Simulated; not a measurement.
# Si4As8, PBE: a self-consistent calculation at fixed positions

Program: an electronic-structure code (development build), plane waves with its own PAW datasets. The cell is a known structure type with other elements put in, then strained and with its atoms displaced. It was generated, and needn't be a real material.

## Input

Lengths are in Å, energies in eV and positions fractional. Keys for the starting density, mixing and convergence are left out.

```yaml
crystal:
  lattice:
    - [5.865967, 0.001005, -0.019046]
    - [0.001005, 5.842379, 0.004439]
    - [-0.019046, 0.004439, 5.856368]
  atoms:
    - { symbol: Si, position: [0.03327, 0.998059, 0.990825] }
    - { symbol: Si, position: [0.531356, 0.037178, 0.55464] }
    - { symbol: Si, position: [0.459508, 0.458829, 0.948696] }
    - { symbol: Si, position: [0.053247, 0.493657, 0.52275] }
    - { symbol: As, position: [0.382437, 0.422044, 0.37412] }
    - { symbol: As, position: [0.141122, 0.568523, 0.851501] }
    - { symbol: As, position: [0.908879, 0.095749, 0.613136] }
    - { symbol: As, position: [0.59432, 0.900094, 0.081219] }
    - { symbol: As, position: [0.624262, 0.626276, 0.596314] }
    - { symbol: As, position: [0.882182, 0.426926, 0.118182] }
    - { symbol: As, position: [0.077261, 0.861611, 0.403228] }
    - { symbol: As, position: [0.37646, 0.126213, 0.873705] }
kpoints:
  mp_grid: { grid: [3, 3, 3], shift: [0.0, 0.5, 0.0] }
magnetization:
  spin_polarized: false
scf:
  occupations: { method: fermi_dirac }
  lower_state_search: "off"
hamiltonian:
  pseudopotentials: { kind: paw }
  xc: pbe
basis:
  ecutwfc: 420
```

## Result

- Free energy: -41383.9435 eV per cell, -3448.6620 eV per atom (its zero depends on the PAW datasets)
- Energy extrapolated to zero smearing: -41383.9054 eV per cell
- Valence electrons: 136
- k-points at the start of the run: 14
- Spin: not polarised

Electrons near each atom are the smooth valence density's integral over a sphere (radii in Å: Si 1.40, As 1.40). The spheres may overlap, only waves up to 11 Å⁻¹ are summed, and the values aren't ionic charges.

| Atom | Electrons |
|---|---|
| Si 1 | 3.47 |
| Si 2 | 3.70 |
| Si 3 | 4.24 |
| Si 4 | 4.31 |
| As 5 | 14.51 |
| As 6 | 14.89 |
| As 7 | 14.72 |
| As 8 | 14.19 |
| As 9 | 14.32 |
| As 10 | 14.12 |
| As 11 | 14.59 |
| As 12 | 15.08 |

Long-wave Fourier components of the smooth valence density, as its integral over the cell times exp(-iG·r), in electrons:

| h k l | d, Å | Re | Im |
|---|---|---|---|
| 1 0 0 | 5.866 | 1.28 | -3.49 |
| 0 0 1 | 5.856 | -2.57 | 6.24 |
| 0 1 0 | 5.842 | -5.38 | 2.41 |
| 1 0 -1 | 4.158 | -11.0 | -1.70 |
| 1 1 0 | 4.140 | -4.25 | 5.70 |
| 0 1 1 | 4.139 | 3.82 | -1.82 |
| 1 -1 0 | 4.139 | 4.43 | 3.94 |
| 0 1 -1 | 4.133 | -2.23 | -10.4 |
| 1 0 1 | 4.131 | -2.29 | -1.80 |
| 1 -1 -1 | 3.389 | -28.6 | -0.69 |
| 1 1 -1 | 3.386 | -35.1 | 0.04 |
| 1 1 1 | 3.375 | -35.4 | -6.68 |
| 1 -1 1 | 3.371 | -36.4 | 1.31 |
| 2 0 0 | 2.933 | 17.0 | 0.85 |

This state isn't known to be the ground state.
